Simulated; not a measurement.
# Rh4O8Zn2Pt, PBE: a self-consistent calculation at fixed positions

Program: an electronic-structure code (development build), plane waves with its own PAW datasets. The cell is a crystal's, with a point defect. It was generated, and needn't be a real material.

## Input

Lengths are in Å, energies in eV and positions fractional. Keys for the starting density, mixing and convergence are left out.

```yaml
crystal:
  lattice:
    - [-0.021835, 4.542366, 4.581524]
    - [4.511165, -0.000243, 4.559933]
    - [4.515905, 4.525514, -0.004983]
  atoms:
    - { symbol: Rh, position: [0.631126, 0.623398, 0.619695] }
    - { symbol: Rh, position: [0.123948, 0.630491, 0.609839] }
    - { symbol: Rh, position: [0.630301, 0.618542, 0.133041] }
    - { symbol: Rh, position: [0.630448, 0.133952, 0.621248] }
    - { symbol: O, position: [0.379683, 0.374808, 0.386219] }
    - { symbol: O, position: [0.392906, 0.876409, 0.86847] }
    - { symbol: O, position: [0.380314, 0.376827, 0.866294] }
    - { symbol: O, position: [0.864864, 0.391144, 0.882433] }
    - { symbol: O, position: [0.864781, 0.374818, 0.385131] }
    - { symbol: O, position: [0.865809, 0.863361, 0.874698] }
    - { symbol: O, position: [0.379984, 0.869373, 0.376627] }
    - { symbol: O, position: [0.86584, 0.879643, 0.391943] }
    - { symbol: Zn, position: [0.015617, 0.995591, 0.999328] }
    - { symbol: Zn, position: [0.240538, 0.248538, 0.255351] }
    - { symbol: Pt, position: [0.22036, 0.922493, 0.217308] }
kpoints:
  mp_grid: { grid: [4, 4, 4], shift: [0.5, 0.0, 0.0] }
magnetization:
  spin_polarized: false
scf:
  occupations: { method: fermi_dirac }
  lower_state_search: "off"
hamiltonian:
  pseudopotentials: { kind: paw }
  xc: pbe
basis:
  ecutwfc: 420
```

## Result

- Free energy: -49290.7628 eV per cell, -3286.0509 eV per atom (its zero depends on the PAW datasets)
- Energy extrapolated to zero smearing: -49290.6273 eV per cell
- Valence electrons: 158
- k-points at the start of the run: 32
- Spin: not polarised

Electrons near each atom are the smooth valence density's integral over a sphere (radii in Å: Rh 1.40, O 0.95, Zn 1.40, Pt 1.40). The spheres may overlap, only waves up to 11 Å⁻¹ are summed, and the values aren't ionic charges.

| Atom | Electrons |
|---|---|
| Rh 1 | 15.97 |
| Rh 2 | 16.32 |
| Rh 3 | 16.26 |
| Rh 4 | 16.02 |
| O 5 | 5.54 |
| O 6 | 5.62 |
| O 7 | 5.51 |
| O 8 | 5.52 |
| O 9 | 5.56 |
| O 10 | 5.52 |
| O 11 | 6.10 |
| O 12 | 5.61 |
| Zn 13 | 11.96 |
| Zn 14 | 11.83 |
| Pt 15 | 18.91 |

Long-wave Fourier components of the smooth valence density, as its integral over the cell times exp(-iG·r), in electrons:

| h k l | d, Å | Re | Im |
|---|---|---|---|
| 1 0 0 | 5.270 | -7.10 | -2.96 |
| 0 0 1 | 5.244 | -10.2 | -5.57 |
| 0 1 0 | 5.237 | 1.89 | 17.0 |
| 1 1 1 | 5.236 | -22.1 | -23.4 |
| 1 1 0 | 4.573 | 9.24 | -12.5 |
| 1 0 1 | 4.534 | -13.8 | -6.75 |
| 0 1 1 | 4.524 | 9.98 | -10.3 |
| 1 0 -1 | 3.226 | 29.0 | -0.31 |
| 2 1 1 | 3.226 | 7.09 | 2.37 |
| 0 1 -1 | 3.214 | 14.2 | 10.4 |
| 1 -1 0 | 3.209 | 14.0 | -13.8 |
| 1 2 1 | 3.207 | 15.1 | -10.2 |
| 1 1 2 | 3.197 | 7.05 | 6.38 |
| 2 1 0 | 2.761 | 14.4 | 12.9 |

This state isn't known to be the ground state.
